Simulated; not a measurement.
# Pd5I2Al, r2SCAN: a self-consistent calculation at fixed positions

Program: an electronic-structure code (development build), plane waves with its own PAW datasets. The cell is a crystal's, with a point defect. It was generated, and needn't be a real material.

## Input

Lengths are in Å, energies in eV and positions fractional. Keys for the starting density, mixing and convergence are left out.

```yaml
crystal:
  lattice:
    - [0.000589, 4.147377, -0.005613]
    - [4.137018, 0.000589, -0.00396]
    - [2.078361, 2.08753, -10.015166]
  atoms:
    - { symbol: Pd, position: [0.02683, 0.993803, 0.006519] }
    - { symbol: I, position: [0.198187, 0.167027, 0.652397] }
    - { symbol: Pd, position: [0.805709, 0.852836, 0.350476] }
    - { symbol: Pd, position: [0.580295, 0.108523, 0.810664] }
    - { symbol: I, position: [0.095292, 0.633359, 0.803743] }
    - { symbol: Pd, position: [0.417704, 0.946343, 0.178621] }
    - { symbol: Pd, position: [0.869354, 0.451325, 0.171024] }
    - { symbol: Al, position: [0.527249, 0.501712, 0.997321] }
kpoints:
  mp_grid: { grid: [5, 5, 2], shift: [0.0, 0.0, 0.0] }
magnetization:
  spin_polarized: false
scf:
  occupations: { method: fermi_dirac, width: 0.0255 }
  lower_state_search: "off"
hamiltonian:
  pseudopotentials: { kind: paw }
  xc: r2scan
basis:
  ecutwfc: 500
```

## Result

- Free energy: -50519.1179 eV per cell, -6314.8897 eV per atom (its zero depends on the PAW datasets)
- Energy extrapolated to zero smearing: -50519.1100 eV per cell
- Valence electrons: 127
- k-points at the start of the run: 26
- Spin: not polarised

Electrons near each atom are the smooth valence density's integral over a sphere (radii in Å: Pd 1.40, I 1.40, Al 1.40). The spheres may overlap, only waves up to 11 Å⁻¹ are summed, and the values aren't ionic charges.

| Atom | Electrons |
|---|---|
| Pd 1 | 17.45 |
| I 2 | 15.47 |
| Pd 3 | 17.09 |
| Pd 4 | 17.57 |
| I 5 | 15.43 |
| Pd 6 | 17.29 |
| Pd 7 | 17.34 |
| Al 8 | 2.09 |

Long-wave Fourier components of the smooth valence density, as its integral over the cell times exp(-iG·r), in electrons:

| h k l | d, Å | Re | Im |
|---|---|---|---|
| 0 0 1 | 10.010 | 27.8 | -1.18 |
| 0 0 2 | 5.005 | -32.0 | -5.20 |
| 1 0 1 | 4.063 | 28.9 | -1.44 |
| 1 0 0 | 4.059 | 16.7 | 2.40 |
| 0 1 1 | 4.053 | 23.0 | -0.30 |
| 0 1 0 | 4.050 | 30.1 | 1.66 |
| 1 0 2 | 3.527 | -6.82 | -3.77 |
| 0 1 2 | 3.519 | -13.1 | 3.61 |
| 1 0 -1 | 3.518 | -15.9 | -0.48 |
| 0 1 -1 | 3.513 | -11.6 | -0.07 |
| 0 0 3 | 3.337 | -9.78 | -9.80 |
| 1 1 1 | 2.929 | -10.7 | 0.64 |
| 1 -1 0 | 2.929 | -9.86 | -13.1 |
| 1 0 3 | 2.885 | 27.1 | -7.16 |

This state isn't known to be the ground state.
